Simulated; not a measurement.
# AuY, a composed functional: a self-consistent calculation at fixed positions

Program: an electronic-structure code (development build), plane waves with its own PAW datasets. The cell matches entry 1510318 of the Crystallography Open Database, at 1.004 times its volume per atom.

## Input

Lengths are in Å, energies in eV and positions fractional. Keys for the starting density, mixing and convergence are left out.

```yaml
crystal:
  lattice:
    - [3.56332543, 0.0, 0.0]
    - [0.0, 3.56332543, 0.0]
    - [0.0, 0.0, 3.56332543]
  atoms:
    - { symbol: Au, position: [0.0, 0.0, 0.0] }
    - { symbol: "Y", position: [0.5, 0.5, 0.5] }
kpoints:
  mp_grid: { grid: [3, 3, 3], shift: [0, 0, 0] }
magnetization:
  spin_polarized: false
scf:
  occupations: { method: fermi_dirac, width: 0.0203 }
hamiltonian:
  pseudopotentials: { kind: paw }
  xc:
    exchange: pbe
    correlation: pbe
    exx: { coeff: 0.242, omega: 0.216 }
basis:
  ecutwfc: 420
```

## Result

The hybrid ran on the mesh above. Its free energy and density were then corrected to a 5×5×5 mesh, by adding the change that a PBE run showed between the two meshes.

- Free energy: -17004.7263 eV per cell, -8502.3631 eV per atom (its zero depends on the PAW datasets)
- Valence electrons: 30
- k-points at the start of the run: 4
- Spin: not polarised

Electrons near each atom are the smooth valence density's integral over a sphere (radii in Å: Au 1.40, Y 1.40). The spheres may overlap, only waves up to 11 Å⁻¹ are summed, and the values aren't ionic charges.

| Atom | Electrons |
|---|---|
| Au 1 | 17.95 |
| Y 2 | 8.85 |

Long-wave Fourier components of the smooth valence density, as its integral over the cell times exp(-iG·r), in electrons:

| h k l | d, Å | Re | Im |
|---|---|---|---|
| 0 0 1 | 3.563 | 7.22 | 0.00 |
| 0 1 0 | 3.563 | 7.22 | 0.00 |
| 1 0 0 | 3.563 | 7.22 | 0.00 |
| 0 1 1 | 2.520 | 13.9 | 0.00 |
| 0 1 -1 | 2.520 | 13.9 | 0.00 |
| 1 0 1 | 2.520 | 13.9 | 0.00 |
| 1 0 -1 | 2.520 | 13.9 | 0.00 |
| 1 1 0 | 2.520 | 13.9 | 0.00 |
| 1 -1 0 | 2.520 | 13.9 | 0.00 |
| 1 1 1 | 2.057 | 4.21 | 0.00 |
| 1 1 -1 | 2.057 | 4.21 | 0.00 |
| 1 -1 1 | 2.057 | 4.21 | 0.00 |
| 1 -1 -1 | 2.057 | 4.21 | 0.00 |
| 0 0 2 | 1.782 | 7.78 | 0.00 |

This state isn't known to be the ground state.
